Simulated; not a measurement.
# BaPt2As2, r2SCAN: a self-consistent calculation at fixed positions

Program: an electronic-structure code (development build), plane waves with its own PAW datasets. The cell is a known structure type with other elements put in, then strained and with its atoms displaced. It was generated, and needn't be a real material.

## Input

Lengths are in Å, energies in eV and positions fractional. Keys for the starting density, mixing and convergence are left out.

```yaml
crystal:
  lattice:
    - [4.4e-05, 4.51105, -0.012969]
    - [4.530637, 4.4e-05, -0.04136]
    - [2.314169, 2.270857, -5.350358]
  atoms:
    - { symbol: Ba, position: [0.980479, 0.961051, 0.024344] }
    - { symbol: Pt, position: [0.714789, 0.211312, 0.500079] }
    - { symbol: Pt, position: [0.251898, 0.699192, 0.512829] }
    - { symbol: As, position: [0.320364, 0.356698, 0.270869] }
    - { symbol: As, position: [0.669608, 0.59306, 0.775807] }
kpoints:
  mp_grid: { grid: [4, 4, 4], shift: [0.5, 0.5, 0.0] }
magnetization:
  spin_polarized: false
scf:
  occupations: { method: fermi_dirac }
  lower_state_search: "off"
hamiltonian:
  pseudopotentials: { kind: paw }
  xc: r2scan
basis:
  ecutwfc: 500
```

## Result

- Free energy: -40770.5530 eV per cell, -8154.1106 eV per atom (its zero depends on the PAW datasets)
- Energy extrapolated to zero smearing: -40770.5108 eV per cell
- Valence electrons: 76
- k-points at the start of the run: 32
- Spin: not polarised

Electrons near each atom are the smooth valence density's integral over a sphere (radii in Å: Ba 1.40, Pt 1.40, As 1.40). The spheres may overlap, only waves up to 11 Å⁻¹ are summed, and the values aren't ionic charges.

| Atom | Electrons |
|---|---|
| Ba 1 | 7.42 |
| Pt 2 | 16.99 |
| Pt 3 | 17.02 |
| As 4 | 14.20 |
| As 5 | 14.11 |

Long-wave Fourier components of the smooth valence density, as its integral over the cell times exp(-iG·r), in electrons:

| h k l | d, Å | Re | Im |
|---|---|---|---|
| 0 0 1 | 5.322 | -23.3 | 0.14 |
| 0 1 1 | 4.196 | -11.0 | 0.28 |
| 1 0 1 | 4.162 | -11.5 | 2.54 |
| 1 0 0 | 4.145 | -8.63 | 0.01 |
| 0 1 0 | 4.141 | -13.1 | -1.73 |
| 1 -1 0 | 3.197 | 0.70 | 1.09 |
| 1 1 1 | 3.196 | 2.14 | -6.14 |
| 0 1 2 | 2.819 | 17.4 | -1.83 |
| 1 0 2 | 2.797 | 6.77 | -2.72 |
| 1 0 -1 | 2.781 | 20.8 | 4.01 |
| 0 1 -1 | 2.769 | 16.1 | 5.41 |
| 1 1 2 | 2.761 | 27.3 | 5.60 |
| 1 -1 -1 | 2.751 | 16.3 | -2.77 |
| 1 -1 1 | 2.730 | 28.3 | -6.77 |

This state isn't known to be the ground state.
